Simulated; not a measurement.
# Ta2F7SrLi2, a composed functional: a self-consistent calculation at fixed positions

Program: an electronic-structure code (development build), plane waves with its own PAW datasets. The cell is a known structure type with other elements put in, at an estimated volume, with no exact symmetry. It was generated, and needn't be a real material.

## Input

Lengths are in Å, energies in eV and positions fractional. Keys for the starting density, mixing and convergence are left out.

```yaml
crystal:
  lattice:
    - [0.02443803, 4.02634632, -0.16658211]
    - [4.24029201, 0.02443803, 0.08335898]
    - [1.94031695, 2.40917284, -9.95577543]
  atoms:
    - { symbol: Ta, position: [0.359209, 0.414767, 0.237755] }
    - { symbol: Ta, position: [0.643338, 0.649095, 0.76333] }
    - { symbol: F, position: [0.319269, 0.250706, 0.443919] }
    - { symbol: F, position: [0.690156, 0.688993, 0.565821] }
    - { symbol: F, position: [0.552178, 0.112474, 0.811022] }
    - { symbol: F, position: [0.109387, 0.514381, 0.814651] }
    - { symbol: F, position: [0.447902, 0.942688, 0.188744] }
    - { symbol: F, position: [0.915487, 0.398022, 0.203318] }
    - { symbol: Sr, position: [0.024018, 0.965068, 0.006766] }
    - { symbol: F, position: [0.543731, 0.511152, 0.988195] }
    - { symbol: Li, position: [0.75124, 0.201418, 0.487073] }
    - { symbol: Li, position: [0.234414, 0.697253, 0.502125] }
kpoints:
  mp_grid: { grid: [5, 4, 2], shift: [0.0, 0.0, 0.0] }
magnetization:
  spin_polarized: false
scf:
  occupations: { method: fermi_dirac }
  lower_state_search: "off"
hamiltonian:
  pseudopotentials: { kind: paw }
  xc: { exchange: r2scan, correlation: pbe }
basis:
  ecutwfc: 500
```

## Result

- Free energy: -29521.5894 eV per cell, -2460.1324 eV per atom (its zero depends on the PAW datasets)
- Energy extrapolated to zero smearing: -29521.4351 eV per cell
- Valence electrons: 91
- k-points at the start of the run: 22
- Spin: not polarised

Electrons near each atom are the smooth valence density's integral over a sphere (radii in Å: Ta 1.40, F 0.96, Sr 1.40, Li 1.40). The spheres may overlap, only waves up to 11 Å⁻¹ are summed, and the values aren't ionic charges.

| Atom | Electrons |
|---|---|
| Ta 1 | 11.42 |
| Ta 2 | 11.28 |
| F 3 | 6.78 |
| F 4 | 6.80 |
| F 5 | 6.79 |
| F 6 | 6.79 |
| F 7 | 6.78 |
| F 8 | 6.84 |
| Sr 9 | 7.98 |
| F 10 | 6.75 |
| Li 11 | 2.86 |
| Li 12 | 2.79 |

Long-wave Fourier components of the smooth valence density, as its integral over the cell times exp(-iG·r), in electrons:

| h k l | d, Å | Re | Im |
|---|---|---|---|
| 0 0 1 | 9.884 | 9.22 | 0.08 |
| 0 0 2 | 4.942 | -11.1 | 1.42 |
| 0 1 0 | 4.178 | -15.8 | -0.90 |
| 0 1 1 | 4.110 | -13.1 | -0.08 |
| 1 0 1 | 3.999 | -12.2 | -0.91 |
| 1 0 0 | 3.876 | -16.3 | -0.02 |
| 0 1 -1 | 3.631 | 13.9 | 2.05 |
| 1 0 2 | 3.559 | 13.5 | -0.36 |
| 0 1 2 | 3.501 | 17.8 | 0.48 |
| 1 0 -1 | 3.313 | 14.1 | 1.36 |
| 0 0 3 | 3.295 | -21.2 | 2.19 |
| 0 1 -2 | 2.950 | -0.30 | 3.93 |
| 1 0 3 | 2.938 | 4.45 | 2.35 |
| 1 1 1 | 2.936 | 8.97 | -3.78 |

This state isn't known to be the ground state.
